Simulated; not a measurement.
# Yb4Cu4Ga11Si, r2SCAN: a self-consistent calculation at fixed positions

Program: an electronic-structure code (development build), plane waves with its own PAW datasets. The cell is a crystal's, with a point defect. It was generated, and needn't be a real material.

## Input

Lengths are in Å, energies in eV and positions fractional. Keys for the starting density, mixing and convergence are left out.

```yaml
crystal:
  lattice:
    - [-0.059504, 8.62577, -0.167637]
    - [5.943022, -2.198222, 0.043441]
    - [2.969493, 4.448326, -8.014561]
  atoms:
    - { symbol: Yb, position: [0.25372, 0.017313, 0.488742] }
    - { symbol: Yb, position: [0.752726, 0.014841, 0.488487] }
    - { symbol: Yb, position: [0.99953, 0.987014, 0.002801] }
    - { symbol: Yb, position: [0.509036, 0.996303, 0.004842] }
    - { symbol: Cu, position: [0.298079, 0.7515, 0.79051] }
    - { symbol: Cu, position: [0.789583, 0.745907, 0.803872] }
    - { symbol: Cu, position: [0.214131, 0.208555, 0.186665] }
    - { symbol: Cu, position: [0.701089, 0.219399, 0.214557] }
    - { symbol: Ga, position: [0.435562, 0.507265, 0.885236] }
    - { symbol: Ga, position: [0.939031, 0.515728, 0.873992] }
    - { symbol: Ga, position: [0.057971, 0.502651, 0.128929] }
    - { symbol: Ga, position: [0.566374, 0.503561, 0.116413] }
    - { symbol: Ga, position: [0.306681, 0.482776, 0.629342] }
    - { symbol: Ga, position: [0.79201, 0.482306, 0.648939] }
    - { symbol: Ga, position: [0.183854, 0.491395, 0.387064] }
    - { symbol: Ga, position: [0.677536, 0.495358, 0.384314] }
    - { symbol: Ga, position: [0.038503, 0.772425, 0.304272] }
    - { symbol: Ga, position: [0.535233, 0.765133, 0.318009] }
    - { symbol: Si, position: [0.437978, 0.188044, 0.703865] }
    - { symbol: Ga, position: [0.96069, 0.226939, 0.705756] }
kpoints:
  mp_grid: { grid: [3, 3, 3], shift: [0.0, 0.0, 0.0] }
magnetization:
  spin_polarized: false
scf:
  occupations: { method: tetrahedron }
  lower_state_search: "off"
hamiltonian:
  pseudopotentials: { kind: paw }
  xc: r2scan
basis:
  ecutwfc: 500
```

## Result

- Free energy: -124087.2422 eV per cell, -6204.3621 eV per atom (its zero depends on the PAW datasets)
- Valence electrons: 319
- k-points at the start of the run: 14
- Spin: not polarised

Electrons near each atom are the smooth valence density's integral over a sphere (radii in Å: Yb 1.40, Cu 1.40, Ga 1.40, Si 1.40). The spheres may overlap, only waves up to 11 Å⁻¹ are summed, and the values aren't ionic charges.

| Atom | Electrons |
|---|---|
| Yb 1 | 21.93 |
| Yb 2 | 21.93 |
| Yb 3 | 21.90 |
| Yb 4 | 21.90 |
| Cu 5 | 18.62 |
| Cu 6 | 18.67 |
| Cu 7 | 18.52 |
| Cu 8 | 18.53 |
| Ga 9 | 11.99 |
| Ga 10 | 12.02 |
| Ga 11 | 11.95 |
| Ga 12 | 11.97 |
| Ga 13 | 12.11 |
| Ga 14 | 12.00 |
| Ga 15 | 11.99 |
| Ga 16 | 12.04 |
| Ga 17 | 12.12 |
| Ga 18 | 12.17 |
| Si 19 | 3.22 |
| Ga 20 | 12.17 |

Long-wave Fourier components of the smooth valence density, as its integral over the cell times exp(-iG·r), in electrons:

| h k l | d, Å | Re | Im |
|---|---|---|---|
| 0 0 1 | 7.927 | 9.60 | -9.32 |
| 1 0 1 | 7.633 | -2.57 | 9.26 |
| 1 0 0 | 6.691 | 5.06 | 3.15 |
| 1 -1 0 | 5.830 | 1.11 | 5.40 |
| 0 1 1 | 5.561 | -31.3 | -8.22 |
| 0 1 0 | 5.544 | 5.04 | 6.36 |
| 1 -1 1 | 4.978 | -6.24 | -6.16 |
| 1 0 2 | 4.777 | -14.8 | -9.50 |
| 1 -1 -1 | 4.458 | 13.5 | -5.25 |
| 1 1 1 | 4.116 | 6.27 | 4.98 |
| 1 0 -1 | 4.105 | 1.75 | -7.87 |
| 2 -1 1 | 4.054 | 1.91 | 12.5 |
| 2 0 1 | 3.981 | 4.10 | -7.00 |
| 0 0 2 | 3.963 | -2.40 | 11.2 |

This state isn't known to be the ground state.
